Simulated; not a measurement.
# TlClO3, a composed functional: a self-consistent calculation at fixed positions

Program: an electronic-structure code (development build), plane waves with its own PAW datasets. The cell is a known structure type with other elements put in, at an estimated volume. It was generated, and needn't be a real material.

## Input

Lengths are in Å, energies in eV and positions fractional. Keys for the starting density, mixing and convergence are left out.

```yaml
crystal:
  lattice:
    - [3.018924, 1.742978, 2.585946]
    - [-3.018924, 1.742978, 2.585946]
    - [0.0, -3.485955, 2.585946]
  atoms:
    - { symbol: Tl, position: [0.0, 0.0, 0.0] }
    - { symbol: Cl, position: [0.4652, 0.4652, 0.4652] }
    - { symbol: O, position: [0.5216, 0.1505, 0.5216] }
    - { symbol: O, position: [0.5216, 0.5216, 0.1505] }
    - { symbol: O, position: [0.1505, 0.5216, 0.5216] }
kpoints:
  mp_grid: { grid: [4, 4, 4], shift: [0.5, 0.5, 0.5] }
magnetization:
  spin_polarized: false
scf:
  occupations: { method: cold, width: 0.2172 }
  lower_state_search: "off"
hamiltonian:
  pseudopotentials: { kind: paw }
  xc:
    exchange: { pbe: { weight: 1.0, kappa: 0.876, mu: 0.2647 } }
    correlation: { pbe: { weight: 1.0, beta: 0.087 } }
basis:
  ecutwfc: 420
```

## Result

- Free energy: -14300.0486 eV per cell, -2860.0097 eV per atom (its zero depends on the PAW datasets)
- Energy extrapolated to zero smearing: -14300.0486 eV per cell
- Valence electrons: 38
- k-points at the start of the run: 10
- Spin: not polarised

Electrons near each atom are the smooth valence density's integral over a sphere (radii in Å: Tl 1.40, Cl 1.28, O 0.95). The spheres may overlap, only waves up to 11 Å⁻¹ are summed, and the values aren't ionic charges.

| Atom | Electrons |
|---|---|
| Tl 1 | 11.10 |
| Cl 2 | 10.48 |
| O 3 | 6.08 |
| O 4 | 6.08 |
| O 5 | 6.08 |

Long-wave Fourier components of the smooth valence density, as its integral over the cell times exp(-iG·r), in electrons:

| h k l | d, Å | Re | Im |
|---|---|---|---|
| 0 0 1 | 4.336 | -2.63 | -3.77 |
| 0 1 0 | 4.336 | -2.63 | -3.77 |
| 1 0 0 | 4.336 | -2.63 | -3.77 |
| 0 1 1 | 3.115 | 10.3 | 8.09 |
| 1 0 1 | 3.115 | 10.3 | 8.09 |
| 1 1 0 | 3.115 | 10.3 | 8.09 |
| 0 1 -1 | 3.019 | 8.46 | 0.00 |
| 1 0 -1 | 3.019 | 8.46 | 0.00 |
| 1 -1 0 | 3.019 | 8.46 | 0.00 |
| 1 1 1 | 2.586 | 7.99 | -12.6 |
| 1 1 -1 | 2.478 | 10.8 | -4.29 |
| 1 -1 1 | 2.478 | 10.8 | -4.29 |
| 1 -1 -1 | 2.478 | 10.8 | 4.29 |
| 0 0 2 | 2.168 | 11.5 | -4.49 |

This state isn't known to be the ground state.
